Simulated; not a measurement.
# Os6, PBE: a self-consistent calculation at fixed positions

Program: an electronic-structure code (development build), plane waves with its own PAW datasets. The cell is a slab in vacuum. It was generated, and needn't be a real material.

## Input

Lengths are in Å, energies in eV and positions fractional. Keys for the starting density, mixing and convergence are left out.

```yaml
crystal:
  lattice:
    - [2.825993, 0.0, 0.0]
    - [1.436462, 2.430256, 0.0]
    - [0.0, 0.0, 21.319177]
  atoms:
    - { symbol: Os, position: [0.201811, 0.228778, 0.049581] }
    - { symbol: Os, position: [0.503343, 0.557907, 0.162688] }
    - { symbol: Os, position: [0.916947, 0.749987, 0.27498] }
    - { symbol: Os, position: [0.269574, 0.094128, 0.360766] }
    - { symbol: Os, position: [0.578191, 0.495345, 0.479966] }
    - { symbol: Os, position: [0.89447, 0.72147, 0.59137] }
kpoints:
  mp_grid: { grid: [7, 7, 1], shift: [0.0, 0.0, 0.0] }
magnetization:
  spin_polarized: false
scf:
  occupations: { method: fermi_dirac }
  lower_state_search: "off"
hamiltonian:
  pseudopotentials: { kind: paw }
  xc: pbe
basis:
  ecutwfc: 420
```

## Result

- Free energy: -68301.3347 eV per cell, -11383.5558 eV per atom (its zero depends on the PAW datasets)
- Energy extrapolated to zero smearing: -68301.2031 eV per cell
- Valence electrons: 96
- k-points at the start of the run: 25
- Spin: not polarised

Electrons near each atom are the smooth valence density's integral over a sphere (radii in Å: Os 1.40). The spheres may overlap, only waves up to 11 Å⁻¹ are summed, and the values aren't ionic charges.

| Atom | Electrons |
|---|---|
| Os 1 | 14.54 |
| Os 2 | 14.70 |
| Os 3 | 15.27 |
| Os 4 | 15.22 |
| Os 5 | 14.66 |
| Os 6 | 14.57 |

Long-wave Fourier components of the smooth valence density, as its integral over the cell times exp(-iG·r), in electrons:

| h k l | d, Å | Re | Im |
|---|---|---|---|
| 0 0 1 | 21.319 | -18.3 | -39.4 |
| 0 0 2 | 10.660 | 9.20 | -12.8 |
| 0 0 3 | 7.106 | 1.98 | 1.96 |
| 0 0 4 | 5.330 | -2.37 | -17.6 |
| 0 0 5 | 4.264 | 2.03 | -1.84 |
| 0 0 6 | 3.553 | 4.07 | 1.30 |
| 0 0 7 | 3.046 | -0.21 | -23.1 |
| 0 0 8 | 2.665 | 2.63 | 0.03 |
| 1 1 0 | 2.453 | -6.92 | -3.30 |
| 1 1 1 | 2.437 | -4.98 | -2.61 |
| 1 1 -1 | 2.437 | 3.15 | -2.35 |
| 1 0 0 | 2.433 | -0.37 | -2.37 |
| 0 1 0 | 2.430 | -7.93 | 5.34 |
| 1 0 1 | 2.417 | -6.23 | -5.42 |

This state isn't known to be the ground state.
